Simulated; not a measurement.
# Cl2Mg, r2SCAN: a self-consistent calculation at fixed positions

Program: an electronic-structure code (development build), plane waves with its own PAW datasets. The cell is a crystal's, with a point defect. It was generated, and needn't be a real material.

## Input

Lengths are in Å, energies in eV and positions fractional. Keys for the starting density, mixing and convergence are left out.

```yaml
crystal:
  lattice:
    - [3.523744, 0.002687, -0.005025]
    - [-1.759545, 3.043601, -0.000811]
    - [-0.009744, -2.036217, 5.760145]
  atoms:
    - { symbol: Cl, position: [0.052648, 0.059824, 0.004108] }
    - { symbol: Cl, position: [0.138764, 0.414294, 0.704939] }
    - { symbol: Mg, position: [0.711216, 0.429021, 0.159458] }
kpoints:
  mp_grid: { grid: [6, 6, 3], shift: [0.0, 0.5, 0.5] }
magnetization:
  spin_polarized: false
scf:
  occupations: { method: fermi_dirac }
  lower_state_search: "off"
hamiltonian:
  pseudopotentials: { kind: paw }
  xc: r2scan
basis:
  ecutwfc: 500
```

## Result

- Free energy: -4094.9544 eV per cell, -1364.9848 eV per atom (its zero depends on the PAW datasets)
- Energy extrapolated to zero smearing: -4094.9544 eV per cell
- Valence electrons: 24
- k-points at the start of the run: 54
- Spin: not polarised

Electrons near each atom are the smooth valence density's integral over a sphere (radii in Å: Cl 1.28, Mg 1.40). The spheres may overlap, only waves up to 11 Å⁻¹ are summed, and the values aren't ionic charges.

| Atom | Electrons |
|---|---|
| Cl 1 | 6.52 |
| Cl 2 | 6.28 |
| Mg 3 | 9.42 |

Long-wave Fourier components of the smooth valence density, as its integral over the cell times exp(-iG·r), in electrons:

| h k l | d, Å | Re | Im |
|---|---|---|---|
| 0 0 1 | 5.758 | 8.74 | -1.65 |
| 1 0 0 | 3.004 | 3.95 | 2.86 |
| 1 -1 0 | 3.002 | 1.56 | -3.18 |
| 0 1 -1 | 3.000 | 1.58 | -4.72 |
| 1 0 -1 | 2.881 | -6.37 | 0.02 |
| 0 0 2 | 2.879 | -2.32 | -8.67 |
| 1 -1 1 | 2.873 | -6.12 | -4.00 |
| 0 1 0 | 2.870 | -6.01 | -6.03 |
| 1 -1 -1 | 2.492 | 9.75 | -4.54 |
| 0 1 -2 | 2.491 | 10.0 | -4.94 |
| 1 0 1 | 2.488 | 8.19 | 5.78 |
| 1 0 -2 | 2.291 | -3.15 | -2.30 |
| 1 -1 2 | 2.284 | -1.65 | 1.98 |
| 0 1 1 | 2.282 | -2.01 | 0.90 |

This state isn't known to be the ground state.
